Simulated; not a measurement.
# CrCl2, r2SCAN0: a self-consistent calculation at fixed positions

Program: an electronic-structure code (development build), plane waves with its own PAW datasets. The cell is a known structure type with other elements put in, at an estimated volume. It was generated, and needn't be a real material.

## Input

Lengths are in Å, energies in eV and positions fractional. Keys for the starting density, mixing and convergence are left out.

```yaml
crystal:
  lattice:
    - [3.557906, 0.0, 0.0]
    - [-1.778953, 3.08124, 0.0]
    - [0.0, -2.054157, 5.924735]
  atoms:
    - { symbol: Cr, position: [0.0, 0.0, 0.0], spin: 3.0 }
    - { symbol: Cl, position: [0.2551, 0.5102, 0.7653], spin: 0.0 }
    - { symbol: Cl, position: [0.7449, 0.4898, 0.2347], spin: 0.0 }
kpoints:
  mp_grid: { grid: [6, 6, 3], shift: [0, 0, 0] }
magnetization:
  spin_polarized: true
scf:
  occupations: { method: fermi_dirac, width: 0.0337 }
hamiltonian:
  pseudopotentials: { kind: paw }
  xc: r2scan0
basis:
  ecutwfc: 500
```

## Result

- Free energy: -5552.5449 eV per cell, -1850.8483 eV per atom (its zero depends on the PAW datasets)
- Energy extrapolated to zero smearing: -5552.5449 eV per cell
- Valence electrons: 28
- k-points at the start of the run: 34
- Spin: collinear
- Total spin moment of the cell: about 4.0 μB

Electrons near each atom are the smooth valence density's integral over a sphere (radii in Å: Cr 1.40, Cl 1.28). The spheres may overlap, only waves up to 11 Å⁻¹ are summed, and the values aren't ionic charges. The spin moments are the program's own, from other spheres that don't overlap.

| Atom | Electrons | Spin moment, μB |
|---|---|---|
| Cr 1 | 13.02 | 3.53 |
| Cl 2 | 6.32 | 0.03 |
| Cl 3 | 6.32 | 0.03 |

Long-wave Fourier components of the smooth valence density, as the integral over the cell of the density times exp(-iG·r), in electrons:

| h k l | d, Å | Re | Im |
|---|---|---|---|
| 0 0 1 | 5.925 | 13.4 | 0.00 |
| 0 1 -1 | 3.036 | 9.19 | 0.00 |
| 1 0 0 | 3.036 | 9.15 | 0.00 |
| 1 -1 0 | 3.036 | 9.15 | 0.00 |
| 0 0 2 | 2.962 | 2.58 | 0.00 |
| 0 1 0 | 2.911 | 2.45 | 0.00 |
| 1 0 -1 | 2.911 | 2.46 | 0.00 |
| 1 -1 1 | 2.911 | 2.46 | 0.00 |
| 0 1 -2 | 2.532 | 13.7 | 0.00 |
| 1 0 1 | 2.532 | 13.5 | 0.00 |
| 1 -1 -1 | 2.532 | 13.5 | 0.00 |
| 0 1 1 | 2.328 | 6.95 | 0.00 |
| 1 0 -2 | 2.328 | 7.01 | 0.00 |
| 1 -1 2 | 2.328 | 7.01 | 0.00 |

This state isn't known to be the ground state.
